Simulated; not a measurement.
# GaRhMn, PBE with spin-orbit coupling: a self-consistent calculation at fixed positions

Program: an electronic-structure code (development build), plane waves with its own PAW datasets. The cell is a known structure type with other elements put in, then strained and with its atoms displaced. It was generated, and needn't be a real material.

## Input

Lengths are in Å, energies in eV and positions fractional. Keys for the starting density, mixing and convergence are left out.

```yaml
crystal:
  lattice:
    - [-0.032902, 2.972767, 2.964331]
    - [2.934799, 0.00255, 2.928879]
    - [2.911214, 2.91373, 0.026135]
  atoms:
    - { symbol: Ga, position: [0.007095, 0.076895, 0.967475] }
    - { symbol: Rh, position: [0.330641, 0.231972, 0.276472] }
    - { symbol: Mn, position: [0.447003, 0.4827, 0.526946] }
kpoints:
  mp_grid: { grid: [5, 5, 5], shift: [0.5, 0.5, 0.0] }
magnetization:
  noncollinear: true
  spin_orbit: true
scf:
  occupations: { method: fermi_dirac }
hamiltonian:
  pseudopotentials: { kind: paw_fr }
  xc: pbe
basis:
  ecutwfc: 420
```

## Result

- Free energy: -14085.1893 eV per cell, -4695.0631 eV per atom (its zero depends on the PAW datasets)
- Energy extrapolated to zero smearing: -14085.1009 eV per cell
- Valence electrons: 45
- k-points at the start of the run: 63
- Spin: spinor wavefunctions, with every site's spin moment under 0.01 μB

Electrons near each atom are the smooth valence density's integral over a sphere (radii in Å: Ga 1.40, Rh 1.40, Mn 1.40). The spheres may overlap, only waves up to 11 Å⁻¹ are summed, and the values aren't ionic charges.

| Atom | Electrons |
|---|---|
| Ga 1 | 12.36 |
| Rh 2 | 16.66 |
| Mn 3 | 14.76 |

Long-wave Fourier components of the smooth valence density, as its integral over the cell times exp(-iG·r), in electrons:

| h k l | d, Å | Re | Im |
|---|---|---|---|
| 1 0 0 | 3.442 | -6.67 | -14.4 |
| 1 1 1 | 3.391 | 4.70 | 3.80 |
| 0 1 0 | 3.387 | -1.14 | -17.3 |
| 0 0 1 | 3.351 | -3.42 | -7.61 |
| 1 0 1 | 2.941 | 10.8 | 9.71 |
| 0 1 1 | 2.939 | 8.33 | -2.51 |
| 1 1 0 | 2.933 | 7.23 | 3.95 |
| 1 -1 0 | 2.099 | 20.0 | 0.70 |
| 2 1 1 | 2.099 | 16.5 | -4.33 |
| 1 0 -1 | 2.079 | 20.3 | -0.32 |
| 1 2 1 | 2.073 | 18.5 | -5.29 |
| 1 1 2 | 2.059 | 19.9 | -4.66 |
| 0 1 -1 | 2.055 | 19.4 | -0.50 |
| 2 0 1 | 1.793 | 5.56 | -0.44 |

A later search on this cell and these settings reached a state 215 meV per atom lower, so the state above isn't the ground state.
